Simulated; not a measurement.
# MgK2H3Re, PBE: a self-consistent calculation at fixed positions

Program: an electronic-structure code (development build), plane waves with its own PAW datasets. The cell is a crystal's, with a point defect. It was generated, and needn't be a real material.

## Input

Lengths are in Å, energies in eV and positions fractional. Keys for the starting density, mixing and convergence are left out.

```yaml
crystal:
  lattice:
    - [0.041782, 4.039148, -0.036248]
    - [4.086752, 0.041782, -0.038196]
    - [2.128583, 2.101501, -6.875341]
  atoms:
    - { symbol: Mg, position: [0.990053, 0.988239, 0.017547] }
    - { symbol: K, position: [0.318874, 0.324103, 0.340434] }
    - { symbol: K, position: [0.601869, 0.62794, 0.683387] }
    - { symbol: H, position: [0.176633, 0.162267, 0.70321] }
    - { symbol: Re, position: [0.842186, 0.865422, 0.297833] }
    - { symbol: H, position: [0.47145, 0.980503, 0.00512] }
    - { symbol: H, position: [0.983108, 0.479031, 0.997918] }
kpoints:
  mp_grid: { grid: [5, 5, 3], shift: [0.0, 0.0, 0.0] }
magnetization:
  spin_polarized: false
scf:
  occupations: { method: fermi_dirac }
  lower_state_search: "off"
hamiltonian:
  pseudopotentials: { kind: paw }
  xc: pbe
basis:
  ecutwfc: 420
```

## Result

- Free energy: -15903.0505 eV per cell, -2271.8644 eV per atom (its zero depends on the PAW datasets)
- Energy extrapolated to zero smearing: -15902.9216 eV per cell
- Valence electrons: 46
- k-points at the start of the run: 38
- Spin: not polarised

Electrons near each atom are the smooth valence density's integral over a sphere (radii in Å: Mg 1.40, K 1.40, H 0.66, Re 1.40). The spheres may overlap, only waves up to 11 Å⁻¹ are summed, and the values aren't ionic charges.

| Atom | Electrons |
|---|---|
| Mg 1 | 10.28 |
| K 2 | 8.10 |
| K 3 | 7.97 |
| H 4 | 0.62 |
| Re 5 | 13.82 |
| H 6 | 0.60 |
| H 7 | 0.60 |

Long-wave Fourier components of the smooth valence density, as its integral over the cell times exp(-iG·r), in electrons:

| h k l | d, Å | Re | Im |
|---|---|---|---|
| 0 0 1 | 6.836 | -0.61 | -12.3 |
| 0 1 1 | 3.934 | 8.52 | -9.05 |
| 0 1 0 | 3.895 | 8.26 | 6.54 |
| 1 0 1 | 3.891 | 10.6 | -8.64 |
| 1 0 0 | 3.854 | 6.50 | 6.38 |
| 0 0 2 | 3.418 | -5.73 | 3.99 |
| 0 1 2 | 3.071 | 8.41 | -2.92 |
| 1 0 2 | 3.049 | 8.69 | -2.99 |
| 0 1 -1 | 3.015 | 8.35 | 6.86 |
| 1 0 -1 | 2.996 | 7.59 | 6.50 |
| 1 1 1 | 2.902 | 23.5 | 2.35 |
| 1 -1 0 | 2.843 | 23.6 | 1.92 |
| 1 1 2 | 2.696 | -2.72 | -8.61 |
| 1 1 0 | 2.647 | 0.92 | 6.00 |

This state isn't known to be the ground state.
